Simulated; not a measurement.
# Pb2Sb2O4Cl2, r2SCAN: a self-consistent calculation at fixed positions

Program: an electronic-structure code (development build), plane waves with its own PAW datasets. The cell is strained, with displaced atoms. It was generated, and needn't be a real material.

## Input

Lengths are in Å, energies in eV and positions fractional. Keys for the starting density, mixing and convergence are left out.

```yaml
crystal:
  lattice:
    - [5.556062, -0.039722, -0.019481]
    - [2.821436, -5.982398, -0.026467]
    - [0.018942, -0.014884, -5.266408]
  atoms:
    - { symbol: Pb, position: [0.387821, 0.232736, 0.75502] }
    - { symbol: Pb, position: [0.619744, 0.752658, 0.240509] }
    - { symbol: Sb, position: [0.087993, 0.841157, 0.750773] }
    - { symbol: Sb, position: [0.923797, 0.164867, 0.245423] }
    - { symbol: O, position: [0.218556, 0.004255, 0.005573] }
    - { symbol: O, position: [0.776612, 0.004668, 0.491372] }
    - { symbol: O, position: [0.775237, 0.99955, 0.004398] }
    - { symbol: O, position: [0.229154, 0.009345, 0.493087] }
    - { symbol: Cl, position: [0.741989, 0.512161, 0.752646] }
    - { symbol: Cl, position: [0.263499, 0.480179, 0.246482] }
kpoints:
  mp_grid: { grid: [4, 3, 4], shift: [0.5, 0.0, 0.5] }
magnetization:
  spin_polarized: false
scf:
  occupations: { method: gaussian, width: 0.0892 }
  lower_state_search: "off"
hamiltonian:
  pseudopotentials: { kind: paw }
  xc: r2scan
basis:
  ecutwfc: 500
```

## Result

- Free energy: -41284.9404 eV per cell, -4128.4940 eV per atom (its zero depends on the PAW datasets)
- Energy extrapolated to zero smearing: -41284.9404 eV per cell
- Valence electrons: 96
- k-points at the start of the run: 24
- Spin: not polarised

Electrons near each atom are the smooth valence density's integral over a sphere (radii in Å: Pb 1.40, Sb 1.40, O 0.95, Cl 1.28). The spheres may overlap, only waves up to 11 Å⁻¹ are summed, and the values aren't ionic charges.

| Atom | Electrons |
|---|---|
| Pb 1 | 11.86 |
| Pb 2 | 11.83 |
| Sb 3 | 13.27 |
| Sb 4 | 13.47 |
| O 5 | 5.83 |
| O 6 | 5.76 |
| O 7 | 5.78 |
| O 8 | 5.78 |
| Cl 9 | 6.24 |
| Cl 10 | 6.24 |

Long-wave Fourier components of the smooth valence density, as its integral over the cell times exp(-iG·r), in electrons:

| h k l | d, Å | Re | Im |
|---|---|---|---|
| 0 1 0 | 5.962 | 25.2 | -1.13 |
| 0 0 1 | 5.266 | 1.59 | -0.89 |
| 1 1 0 | 5.064 | 8.40 | -1.55 |
| 1 0 0 | 5.008 | 7.43 | -0.34 |
| 0 1 1 | 3.958 | -0.36 | 0.71 |
| 0 1 -1 | 3.936 | 0.42 | 0.01 |
| 1 1 1 | 3.666 | -13.4 | 0.01 |
| 1 0 1 | 3.636 | 13.0 | -0.30 |
| 1 1 -1 | 3.634 | 13.3 | -0.39 |
| 1 0 -1 | 3.622 | -13.0 | 0.97 |
| 1 2 0 | 3.255 | 14.9 | 0.60 |
| 1 -1 0 | 3.211 | 14.9 | -0.65 |
| 0 2 0 | 2.981 | 2.19 | -1.71 |
| 1 2 1 | 2.780 | -32.3 | 0.06 |

This state isn't known to be the ground state.
